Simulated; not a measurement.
# TmS2Hf, a composed functional: a self-consistent calculation at fixed positions

Program: an electronic-structure code (development build), plane waves with its own PAW datasets. The cell is a known structure type with other elements put in, then strained and with its atoms displaced. It was generated, and needn't be a real material.

## Input

Lengths are in Å, energies in eV and positions fractional. Keys for the starting density, mixing and convergence are left out.

```yaml
crystal:
  lattice:
    - [3.952711, 0.030638, -0.00179]
    - [-1.949822, 3.388787, 0.009113]
    - [-1.970514, 1.135307, 6.632136]
  atoms:
    - { symbol: Tm, position: [0.015118, 0.994509, 0.002283] }
    - { symbol: S, position: [0.259503, 0.751823, 0.758615] }
    - { symbol: S, position: [0.736328, 0.280493, 0.2138] }
    - { symbol: Hf, position: [0.500732, 0.516269, 0.513055] }
kpoints:
  mp_grid: { grid: [5, 5, 3], shift: [0.0, 0.0, 0.0] }
magnetization:
  spin_polarized: false
scf:
  occupations: { method: methfessel_paxton, width: 0.033 }
  lower_state_search: "off"
hamiltonian:
  pseudopotentials: { kind: paw }
  xc: { exchange: { b88: 0.4, rpbe: 0.6 }, correlation: lyp }
basis:
  ecutwfc: 420
```

## Result

- Free energy: -30471.4729 eV per cell, -7617.8682 eV per atom (its zero depends on the PAW datasets)
- Energy extrapolated to zero smearing: -30471.4730 eV per cell
- Valence electrons: 61
- k-points at the start of the run: 38
- Spin: not polarised

Electrons near each atom are the smooth valence density's integral over a sphere (radii in Å: Tm 1.40, S 1.32, Hf 1.40). The spheres may overlap, only waves up to 11 Å⁻¹ are summed, and the values aren't ionic charges.

| Atom | Electrons |
|---|---|
| Tm 1 | 21.02 |
| S 2 | 5.44 |
| S 3 | 5.45 |
| Hf 4 | 23.66 |

Long-wave Fourier components of the smooth valence density, as its integral over the cell times exp(-iG·r), in electrons:

| h k l | d, Å | Re | Im |
|---|---|---|---|
| 0 0 1 | 6.628 | -1.11 | 1.75 |
| 1 0 0 | 3.392 | -2.27 | -1.50 |
| 0 1 0 | 3.352 | -2.19 | 2.51 |
| 1 -1 -1 | 3.349 | -1.36 | -5.28 |
| 0 0 2 | 3.314 | 29.0 | -4.60 |
| 1 0 -1 | 3.251 | 28.6 | 0.54 |
| 0 1 1 | 3.225 | 28.3 | -2.91 |
| 1 -1 0 | 3.210 | 28.4 | -1.06 |
| 1 0 1 | 2.832 | 36.5 | -2.66 |
| 1 -1 -2 | 2.808 | 35.8 | 2.49 |
| 0 1 -1 | 2.802 | 36.2 | -0.43 |
| 1 0 -2 | 2.600 | -1.82 | -3.33 |
| 0 1 2 | 2.592 | -1.35 | 4.16 |
| 1 -1 1 | 2.578 | -2.46 | -2.56 |

This state isn't known to be the ground state.
